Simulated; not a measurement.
# Pt3BPr, PBE: a self-consistent calculation at fixed positions

Program: an electronic-structure code (development build), plane waves with its own PAW datasets. The cell matches entry 1511302 of the Crystallography Open Database, at 1.023 times its volume per atom.

## Input

Lengths are in Å, energies in eV and positions fractional. Keys for the starting density, mixing and convergence are left out.

```yaml
crystal:
  lattice:
    - [4.025837, 0.0, 0.0]
    - [0.0, 4.025837, 0.0]
    - [0.0, 0.0, 5.100065]
  atoms:
    - { symbol: Pt, position: [0.0, 0.5, 0.5] }
    - { symbol: Pt, position: [0.5, 0.0, 0.5] }
    - { symbol: B, position: [0.5, 0.5, 0.665] }
    - { symbol: Pr, position: [0.0, 0.0, 0.0] }
    - { symbol: Pt, position: [0.5, 0.5, 0.1076] }
kpoints:
  mp_grid: { grid: [5, 5, 4], shift: [0.0, 0.0, 0.5] }
magnetization:
  spin_polarized: false
scf:
  occupations: { method: fermi_dirac }
  lower_state_search: "off"
hamiltonian:
  pseudopotentials: { kind: paw }
  xc: pbe
basis:
  ecutwfc: 420
```

## Result

- Free energy: -44663.3325 eV per cell, -8932.6665 eV per atom (its zero depends on the PAW datasets)
- Energy extrapolated to zero smearing: -44663.1144 eV per cell
- Valence electrons: 70
- k-points at the start of the run: 12
- Spin: not polarised

Electrons near each atom are the smooth valence density's integral over a sphere (radii in Å: Pt 1.40, B 1.15, Pr 1.40). The spheres may overlap, only waves up to 11 Å⁻¹ are summed, and the values aren't ionic charges.

| Atom | Electrons |
|---|---|
| Pt 1 | 17.14 |
| Pt 2 | 17.14 |
| B 3 | 3.03 |
| Pr 4 | 10.48 |
| Pt 5 | 17.15 |

Long-wave Fourier components of the smooth valence density, as its integral over the cell times exp(-iG·r), in electrons:

| h k l | d, Å | Re | Im |
|---|---|---|---|
| 0 0 1 | 5.100 | -9.96 | -7.37 |
| 0 1 0 | 4.026 | -7.50 | 0.00 |
| 1 0 0 | 4.026 | -7.50 | 0.00 |
| 0 1 1 | 3.160 | -2.24 | 5.81 |
| 0 1 -1 | 3.160 | -2.24 | -5.81 |
| 1 0 1 | 3.160 | -2.24 | 5.81 |
| 1 0 -1 | 3.160 | -2.24 | -5.81 |
| 1 1 0 | 2.847 | -3.94 | 0.00 |
| 1 -1 0 | 2.847 | -3.94 | 0.00 |
| 0 0 2 | 2.550 | 24.0 | -9.84 |
| 1 1 1 | 2.486 | 28.1 | -4.72 |
| 1 1 -1 | 2.486 | 28.1 | 4.72 |
| 1 -1 1 | 2.486 | 28.1 | -4.72 |
| 1 -1 -1 | 2.486 | 28.1 | 4.72 |

This state isn't known to be the ground state.
